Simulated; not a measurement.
# Pd5Sc5, a composed functional: a self-consistent calculation at fixed positions

Program: an electronic-structure code (development build), plane waves with its own PAW datasets. The cell is a slab in vacuum. It was generated, and needn't be a real material.

## Input

Lengths are in Å, energies in eV and positions fractional. Keys for the starting density, mixing and convergence are left out.

```yaml
crystal:
  lattice:
    - [3.319337, 0.0, 0.0]
    - [-0.008465, 3.310776, 0.0]
    - [0.0, 0.0, 31.80883559]
  atoms:
    - { symbol: Pd, position: [0.016255, 0.968843, 0.31003183] }
    - { symbol: Pd, position: [0.047863, 0.050874, 0.42471315] }
    - { symbol: Pd, position: [0.913214, 0.998767, 0.52426949] }
    - { symbol: Pd, position: [0.88075, 0.947492, 0.62776422] }
    - { symbol: Pd, position: [0.92232, 0.00323, 0.73277865] }
    - { symbol: Sc, position: [0.497067, 0.498394, 0.26722135] }
    - { symbol: Sc, position: [0.495761, 0.456632, 0.36815692] }
    - { symbol: Sc, position: [0.459908, 0.453462, 0.46662024] }
    - { symbol: Sc, position: [0.53337, 0.500189, 0.5821189] }
    - { symbol: Sc, position: [0.376001, 0.436989, 0.67903531] }
kpoints:
  mp_grid: { grid: [5, 5, 1], shift: [0.0, 0.5, 0.0] }
magnetization:
  spin_polarized: false
scf:
  occupations: { method: fermi_dirac }
  lower_state_search: "off"
hamiltonian:
  pseudopotentials: { kind: paw }
  xc: { exchange: pbe, correlation: pbe }
efield:
  axis: 3
  dipole_correction: true
basis:
  ecutwfc: 420
```

## Result

- Free energy: -45548.6551 eV per cell, -4554.8655 eV per atom (its zero depends on the PAW datasets)
- Energy extrapolated to zero smearing: -45548.5222 eV per cell
- Valence electrons: 145
- k-points at the start of the run: 13
- Spin: not polarised

Electrons near each atom are the smooth valence density's integral over a sphere (radii in Å: Pd 1.40, Sc 1.40). The spheres may overlap, only waves up to 11 Å⁻¹ are summed, and the values aren't ionic charges.

| Atom | Electrons |
|---|---|
| Pd 1 | 17.39 |
| Pd 2 | 17.49 |
| Pd 3 | 17.24 |
| Pd 4 | 17.49 |
| Pd 5 | 17.08 |
| Sc 6 | 9.56 |
| Sc 7 | 9.51 |
| Sc 8 | 9.79 |
| Sc 9 | 9.74 |
| Sc 10 | 9.55 |

Long-wave Fourier components of the smooth valence density, as its integral over the cell times exp(-iG·r), in electrons:

| h k l | d, Å | Re | Im |
|---|---|---|---|
| 0 0 1 | 31.809 | -88.2 | 2.67 |
| 0 0 2 | 15.904 | -6.38 | -0.50 |
| 0 0 3 | 10.603 | 28.9 | -1.58 |
| 0 0 4 | 7.952 | 7.06 | 0.19 |
| 0 0 5 | 6.362 | -17.6 | -2.70 |
| 0 0 6 | 5.301 | -9.14 | 11.3 |
| 0 0 7 | 4.544 | 18.4 | -11.2 |
| 0 0 8 | 3.976 | 2.65 | -6.89 |
| 0 0 9 | 3.534 | -12.8 | 26.0 |
| 1 0 0 | 3.319 | 23.8 | 10.6 |
| 0 1 0 | 3.311 | 28.3 | -4.13 |
| 1 0 1 | 3.301 | -26.6 | 0.87 |
| 1 0 -1 | 3.301 | -0.81 | -14.1 |
| 0 1 1 | 3.293 | -18.5 | 13.8 |

This state isn't known to be the ground state.
